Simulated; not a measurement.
# Si4Ga4, PBE: a self-consistent calculation at fixed positions

Program: an electronic-structure code (development build), plane waves with its own PAW datasets. The cell is a known structure type with other elements put in, at an estimated volume. It was generated, and needn't be a real material.

## Input

Lengths are in Å, energies in eV and positions fractional. Keys for the starting density, mixing and convergence are left out.

```yaml
crystal:
  lattice:
    - [6.765257, 0.0, 0.0]
    - [0.0, 3.704246, 0.0]
    - [0.0, 0.0, 5.129182]
  atoms:
    - { symbol: Si, position: [0.04, 0.25, 0.63] }
    - { symbol: Si, position: [0.46, 0.75, 0.13] }
    - { symbol: Si, position: [0.54, 0.25, 0.87] }
    - { symbol: Si, position: [0.96, 0.75, 0.37] }
    - { symbol: Ga, position: [0.178, 0.25, 0.124] }
    - { symbol: Ga, position: [0.322, 0.75, 0.624] }
    - { symbol: Ga, position: [0.678, 0.25, 0.376] }
    - { symbol: Ga, position: [0.822, 0.75, 0.876] }
kpoints:
  mp_grid: { grid: [3, 5, 4], shift: [0.0, 0.5, 0.0] }
magnetization:
  spin_polarized: false
scf:
  occupations: { method: cold, width: 0.1481 }
  lower_state_search: "off"
hamiltonian:
  pseudopotentials: { kind: paw }
  xc: pbe
basis:
  ecutwfc: 420
```

## Result

- Free energy: -17672.2761 eV per cell, -2209.0345 eV per atom (its zero depends on the PAW datasets)
- Energy extrapolated to zero smearing: -17672.2787 eV per cell
- Valence electrons: 68
- k-points at the start of the run: 18
- Spin: not polarised

Electrons near each atom are the smooth valence density's integral over a sphere (radii in Å: Si 1.40, Ga 1.40). The spheres may overlap, only waves up to 11 Å⁻¹ are summed, and the values aren't ionic charges.

| Atom | Electrons |
|---|---|
| Si 1 | 3.56 |
| Si 2 | 3.56 |
| Si 3 | 3.56 |
| Si 4 | 3.56 |
| Ga 5 | 12.06 |
| Ga 6 | 12.06 |
| Ga 7 | 12.06 |
| Ga 8 | 12.06 |

Long-wave Fourier components of the smooth valence density, as its integral over the cell times exp(-iG·r), in electrons:

| h k l | d, Å | Re | Im |
|---|---|---|---|
| 1 0 1 | 4.087 | 7.69 | 0.00 |
| 1 0 -1 | 4.087 | 7.69 | 0.00 |
| 2 0 0 | 3.383 | -18.8 | 0.00 |
| 0 1 1 | 3.003 | -22.3 | 0.00 |
| 0 1 -1 | 3.003 | 22.3 | 0.00 |
| 2 0 1 | 2.824 | -18.1 | 0.00 |
| 2 0 -1 | 2.824 | 18.1 | 0.00 |
| 1 1 1 | 2.745 | -21.5 | 0.00 |
| 1 1 -1 | 2.745 | -21.5 | 0.00 |
| 1 -1 1 | 2.745 | 21.5 | 0.00 |
| 1 -1 -1 | 2.745 | 21.5 | 0.00 |
| 0 0 2 | 2.565 | 0.36 | 0.00 |
| 2 1 0 | 2.498 | -26.5 | 0.00 |
| 2 -1 0 | 2.498 | 26.5 | 0.00 |

This state isn't known to be the ground state.
